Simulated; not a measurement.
# Re4S6, r2SCAN: a self-consistent calculation at fixed positions

Program: an electronic-structure code (development build), plane waves with its own PAW datasets. The cell is a known structure type with other elements put in, at an estimated volume. It was generated, and needn't be a real material.

## Input

Lengths are in Å, energies in eV and positions fractional. Keys for the starting density, mixing and convergence are left out.

```yaml
crystal:
  lattice:
    - [5.99779466, 0.0, 0.0]
    - [-2.99889683, 5.1942437, 0.0]
    - [-2.99889683, 1.73141423, 5.52756758]
  atoms:
    - { symbol: Re, position: [0.33, 0.67, 0.99] }
    - { symbol: Re, position: [0.67, 0.33, 0.01] }
    - { symbol: Re, position: [0.0, 0.0, 0.0] }
    - { symbol: S, position: [0.588, 0.748, 0.753] }
    - { symbol: S, position: [0.252, 0.087, 0.753] }
    - { symbol: S, position: [0.913, 0.412, 0.753] }
    - { symbol: S, position: [0.412, 0.252, 0.247] }
    - { symbol: S, position: [0.748, 0.913, 0.247] }
    - { symbol: S, position: [0.087, 0.588, 0.247] }
    - { symbol: Re, position: [0.5, 0.5, 0.5] }
kpoints:
  mp_grid: { grid: [4, 4, 3], shift: [0.0, 0.0, 0.0] }
magnetization:
  spin_polarized: false
scf:
  occupations: { method: fermi_dirac }
  lower_state_search: "off"
hamiltonian:
  pseudopotentials: { kind: paw }
  xc: r2scan
basis:
  ecutwfc: 500
```

## Result

- Free energy: -48959.4080 eV per cell, -4895.9408 eV per atom (its zero depends on the PAW datasets)
- Energy extrapolated to zero smearing: -48959.2188 eV per cell
- Valence electrons: 96
- k-points at the start of the run: 26
- Spin: not polarised

Electrons near each atom are the smooth valence density's integral over a sphere (radii in Å: Re 1.40, S 1.32). The spheres may overlap, only waves up to 11 Å⁻¹ are summed, and the values aren't ionic charges.

| Atom | Electrons |
|---|---|
| Re 1 | 13.83 |
| Re 2 | 13.83 |
| Re 3 | 13.76 |
| S 4 | 5.65 |
| S 5 | 5.65 |
| S 6 | 5.65 |
| S 7 | 5.65 |
| S 8 | 5.65 |
| S 9 | 5.65 |
| Re 10 | 13.87 |

Long-wave Fourier components of the smooth valence density, as its integral over the cell times exp(-iG·r), in electrons:

| h k l | d, Å | Re | Im |
|---|---|---|---|
| 0 0 1 | 5.528 | 25.0 | 0.00 |
| 0 1 0 | 4.957 | -11.4 | 0.00 |
| 1 0 0 | 4.957 | -11.4 | 0.00 |
| 1 -1 -1 | 4.957 | -11.4 | 0.00 |
| 0 1 1 | 4.402 | 10.6 | 0.00 |
| 1 0 -1 | 4.402 | 10.6 | 0.00 |
| 1 -1 0 | 4.402 | 10.6 | 0.00 |
| 0 1 -1 | 3.240 | 9.87 | 0.00 |
| 1 0 1 | 3.240 | 9.87 | 0.00 |
| 1 -1 -2 | 3.240 | 9.87 | 0.00 |
| 1 1 0 | 2.999 | 25.1 | 0.00 |
| 1 -2 -1 | 2.999 | 25.1 | 0.00 |
| 2 -1 -1 | 2.999 | 25.1 | 0.00 |
| 1 0 -2 | 2.795 | -8.91 | 0.00 |

This state isn't known to be the ground state.
